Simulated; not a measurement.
# TiC, PBE: a self-consistent calculation at fixed positions

Program: an electronic-structure code (development build), plane waves with its own PAW datasets. The cell is strained, with displaced atoms. It was generated, and needn't be a real material.

## Input

Lengths are in Å, energies in eV and positions fractional. Keys for the starting density, mixing and convergence are left out.

```yaml
crystal:
  lattice:
    - [0.047411, 2.074095, 2.10906]
    - [2.223983, -0.055123, 2.211594]
    - [2.196626, 2.149272, -0.027766]
  atoms:
    - { symbol: Ti, position: [0.963337, 0.982239, 0.042486] }
    - { symbol: C, position: [0.525557, 0.511784, 0.475165] }
kpoints:
  mp_grid: { grid: [7, 7, 7], shift: [0.0, 0.5, 0.0] }
magnetization:
  spin_polarized: false
scf:
  occupations: { method: gaussian, width: 0.2988 }
  lower_state_search: "off"
hamiltonian:
  pseudopotentials: { kind: paw }
  xc: pbe
basis:
  ecutwfc: 420
```

## Result

- Free energy: -2752.0234 eV per cell, -1376.0117 eV per atom (its zero depends on the PAW datasets)
- Energy extrapolated to zero smearing: -2752.0189 eV per cell
- Valence electrons: 16
- k-points at the start of the run: 172
- Spin: not polarised

Electrons near each atom are the smooth valence density's integral over a sphere (radii in Å: Ti 1.40, C 1.06). The spheres may overlap, only waves up to 11 Å⁻¹ are summed, and the values aren't ionic charges.

| Atom | Electrons |
|---|---|
| Ti 1 | 11.59 |
| C 2 | 3.94 |

Long-wave Fourier components of the smooth valence density, as its integral over the cell times exp(-iG·r), in electrons:

| h k l | d, Å | Re | Im |
|---|---|---|---|
| 0 1 0 | 2.572 | 4.33 | 0.87 |
| 0 0 1 | 2.530 | 4.11 | -1.98 |
| 1 1 1 | 2.485 | 4.24 | 0.62 |
| 1 0 0 | 2.414 | 4.02 | 1.68 |
| 0 1 1 | 2.186 | 6.81 | -0.69 |
| 1 1 0 | 2.170 | 6.41 | 1.39 |
| 1 0 1 | 2.136 | 6.63 | -0.19 |
| 0 1 -1 | 1.571 | 3.54 | 1.06 |
| 1 2 1 | 1.567 | 3.70 | 0.50 |
| 1 1 2 | 1.536 | 3.56 | -0.55 |
| 1 -1 0 | 1.520 | 3.51 | 0.32 |
| 1 0 -1 | 1.514 | 3.12 | 1.28 |
| 2 1 1 | 1.478 | 3.14 | 0.75 |
| 1 2 0 | 1.342 | 1.90 | 1.09 |

This state isn't known to be the ground state.
